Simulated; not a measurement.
# InAg2Ce, r2SCAN: a self-consistent calculation at fixed positions

Program: an electronic-structure code (development build), plane waves with its own PAW datasets. The cell is a known structure type with other elements put in, then strained and with its atoms displaced. It was generated, and needn't be a real material.

## Input

Lengths are in Å, energies in eV and positions fractional. Keys for the starting density, mixing and convergence are left out.

```yaml
crystal:
  lattice:
    - [0.022183, 3.492811, 3.47356]
    - [3.560353, 0.011938, 3.483806]
    - [3.527435, 3.470139, 0.044855]
  atoms:
    - { symbol: In, position: [0.988424, 0.0067, 0.989991] }
    - { symbol: Ag, position: [0.270228, 0.244398, 0.238063] }
    - { symbol: Ag, position: [0.750111, 0.757449, 0.746073] }
    - { symbol: Ce, position: [0.502832, 0.499703, 0.50886] }
kpoints:
  mp_grid: { grid: [5, 5, 5], shift: [0.5, 0.0, 0.0] }
magnetization:
  spin_polarized: false
scf:
  occupations: { method: fermi_dirac }
  lower_state_search: standard
hamiltonian:
  pseudopotentials: { kind: paw }
  xc: r2scan
basis:
  ecutwfc: 500
```

## Result

- Free energy: -27410.5029 eV per cell, -6852.6257 eV per atom (its zero depends on the PAW datasets)
- Energy extrapolated to zero smearing: -27410.4030 eV per cell
- Valence electrons: 63
- k-points at the start of the run: 63
- Spin: not polarised

Electrons near each atom are the smooth valence density's integral over a sphere (radii in Å: In 1.40, Ag 1.40, Ce 1.40). The spheres may overlap, only waves up to 11 Å⁻¹ are summed, and the values aren't ionic charges.

| Atom | Electrons |
|---|---|
| In 1 | 11.52 |
| Ag 2 | 18.20 |
| Ag 3 | 18.19 |
| Ce 4 | 9.36 |

Long-wave Fourier components of the smooth valence density, as its integral over the cell times exp(-iG·r), in electrons:

| h k l | d, Å | Re | Im |
|---|---|---|---|
| 1 1 1 | 4.058 | 2.53 | 1.38 |
| 0 1 0 | 4.039 | 3.87 | -0.42 |
| 1 0 0 | 4.024 | 0.75 | 0.93 |
| 0 0 1 | 3.989 | 3.42 | 1.01 |
| 0 1 1 | 3.533 | -13.6 | -1.38 |
| 1 0 1 | 3.475 | -13.7 | 1.12 |
| 1 1 0 | 3.456 | -13.6 | 2.11 |
| 1 2 1 | 2.490 | 30.8 | -0.44 |
| 1 -1 0 | 2.481 | 30.5 | -0.59 |
| 1 1 2 | 2.474 | 30.5 | 1.23 |
| 2 1 1 | 2.463 | 30.2 | -1.03 |
| 1 0 -1 | 2.451 | 30.0 | -2.23 |
| 0 1 -1 | 2.438 | 30.0 | -1.65 |
| 1 2 2 | 2.132 | 4.46 | 0.87 |

This state isn't known to be the ground state.
